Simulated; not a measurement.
# Cu2Sn2Ho2, PBEsol: a self-consistent calculation at fixed positions

Program: an electronic-structure code (development build), plane waves with its own PAW datasets. The cell is a known structure type with other elements put in, then strained and with its atoms displaced. It was generated, and needn't be a real material.

## Input

Lengths are in Å, energies in eV and positions fractional. Keys for the starting density, mixing and convergence are left out.

```yaml
crystal:
  lattice:
    - [2.265432, 3.952614, 0.005828]
    - [-2.073632, 3.841878, 0.020203]
    - [-0.026462, 0.027665, 8.146617]
  atoms:
    - { symbol: Cu, position: [0.370742, 0.312038, 0.265002] }
    - { symbol: Cu, position: [0.68166, 0.65762, 0.72567] }
    - { symbol: Sn, position: [0.312815, 0.363422, 0.762351] }
    - { symbol: Sn, position: [0.652699, 0.66926, 0.217204] }
    - { symbol: Ho, position: [0.936909, 0.010299, 0.995085] }
    - { symbol: Ho, position: [0.991151, 0.013698, 0.515258] }
kpoints:
  mp_grid: { grid: [5, 5, 3], shift: [0.5, 0.0, 0.0] }
magnetization:
  spin_polarized: false
scf:
  occupations: { method: fermi_dirac, width: 0.0537 }
  lower_state_search: "off"
hamiltonian:
  pseudopotentials: { kind: paw }
  xc: pbesol
basis:
  ecutwfc: 420
```

## Result

- Free energy: -47490.5892 eV per cell, -7915.0982 eV per atom (its zero depends on the PAW datasets)
- Energy extrapolated to zero smearing: -47490.2570 eV per cell
- Valence electrons: 108
- k-points at the start of the run: 38
- Spin: not polarised

Electrons near each atom are the smooth valence density's integral over a sphere (radii in Å: Cu 1.40, Sn 1.40, Ho 1.40). The spheres may overlap, only waves up to 11 Å⁻¹ are summed, and the values aren't ionic charges.

| Atom | Electrons |
|---|---|
| Cu 1 | 18.57 |
| Cu 2 | 18.61 |
| Sn 3 | 12.52 |
| Sn 4 | 12.46 |
| Ho 5 | 18.96 |
| Ho 6 | 18.88 |

Long-wave Fourier components of the smooth valence density, as its integral over the cell times exp(-iG·r), in electrons:

| h k l | d, Å | Re | Im |
|---|---|---|---|
| 0 0 1 | 8.146 | -0.77 | 2.57 |
| 0 0 2 | 4.073 | -19.1 | -6.47 |
| 1 1 0 | 3.893 | 6.71 | 5.70 |
| 1 0 0 | 3.871 | 2.95 | 8.89 |
| 0 1 0 | 3.709 | 4.99 | -2.61 |
| 1 1 1 | 3.522 | 10.5 | 4.81 |
| 1 1 -1 | 3.503 | -10.6 | 5.07 |
| 1 0 -1 | 3.500 | 9.02 | -3.02 |
| 1 0 1 | 3.493 | -9.93 | 12.5 |
| 0 1 1 | 3.388 | -11.6 | -1.51 |
| 0 1 -1 | 3.364 | 12.7 | 3.03 |
| 1 1 2 | 2.824 | 34.1 | 2.40 |
| 1 0 -2 | 2.810 | 37.5 | 5.25 |
| 1 1 -2 | 2.805 | 54.3 | 1.80 |

This state isn't known to be the ground state.
